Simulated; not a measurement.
# Ti4Ru2B4, LDA: a self-consistent calculation at fixed positions

Program: an electronic-structure code (development build), plane waves with its own PAW datasets. The cell is a known structure type with other elements put in, at an estimated volume. It was generated, and needn't be a real material.

## Input

Lengths are in Å, energies in eV and positions fractional. Keys for the starting density, mixing and convergence are left out.

```yaml
crystal:
  lattice:
    - [5.944709, 0.0, 0.0]
    - [0.0, 5.944709, 0.0]
    - [0.0, 0.0, 3.214255]
  atoms:
    - { symbol: Ti, position: [0.18, 0.68, 0.5] }
    - { symbol: Ti, position: [0.32, 0.18, 0.5] }
    - { symbol: Ti, position: [0.82, 0.32, 0.5] }
    - { symbol: Ti, position: [0.68, 0.82, 0.5] }
    - { symbol: Ru, position: [0.0, 0.0, 0.0] }
    - { symbol: Ru, position: [0.5, 0.5, 0.0] }
    - { symbol: B, position: [0.389, 0.889, 0.0] }
    - { symbol: B, position: [0.111, 0.389, 0.0] }
    - { symbol: B, position: [0.611, 0.111, 0.0] }
    - { symbol: B, position: [0.889, 0.611, 0.0] }
kpoints:
  mp_grid: { grid: [3, 3, 6], shift: [0.5, 0.5, 0.5] }
magnetization:
  spin_polarized: false
scf:
  occupations: { method: fermi_dirac }
  lower_state_search: "off"
hamiltonian:
  pseudopotentials: { kind: paw }
  xc: lda
basis:
  ecutwfc: 420
```

## Result

- Free energy: -21925.7526 eV per cell, -2192.5753 eV per atom (its zero depends on the PAW datasets)
- Energy extrapolated to zero smearing: -21925.7175 eV per cell
- Valence electrons: 92
- k-points at the start of the run: 9
- Spin: not polarised

Electrons near each atom are the smooth valence density's integral over a sphere (radii in Å: Ti 1.40, Ru 1.40, B 1.15). The spheres may overlap, only waves up to 11 Å⁻¹ are summed, and the values aren't ionic charges.

| Atom | Electrons |
|---|---|
| Ti 1 | 11.26 |
| Ti 2 | 11.26 |
| Ti 3 | 11.26 |
| Ti 4 | 11.26 |
| Ru 5 | 15.36 |
| Ru 6 | 15.36 |
| B 7 | 2.97 |
| B 8 | 2.97 |
| B 9 | 2.97 |
| B 10 | 2.97 |

Long-wave Fourier components of the smooth valence density, as its integral over the cell times exp(-iG·r), in electrons:

| h k l | d, Å | Re | Im |
|---|---|---|---|
| 1 1 0 | 4.204 | 13.0 | 0.00 |
| 1 -1 0 | 4.204 | 13.0 | 0.00 |
| 0 0 1 | 3.214 | -4.29 | 0.00 |
| 0 2 0 | 2.972 | 1.63 | 0.00 |
| 2 0 0 | 2.972 | 1.63 | 0.00 |
| 1 2 0 | 2.659 | -15.4 | 0.00 |
| 1 -2 0 | 2.659 | 15.4 | 0.00 |
| 2 1 0 | 2.659 | 15.4 | 0.00 |
| 2 -1 0 | 2.659 | -15.4 | 0.00 |
| 1 1 1 | 2.553 | 18.4 | 0.00 |
| 1 1 -1 | 2.553 | 18.4 | 0.00 |
| 1 -1 1 | 2.553 | 18.4 | 0.00 |
| 1 -1 -1 | 2.553 | 18.4 | 0.00 |
| 0 2 1 | 2.182 | 27.1 | 0.00 |

This state isn't known to be the ground state.
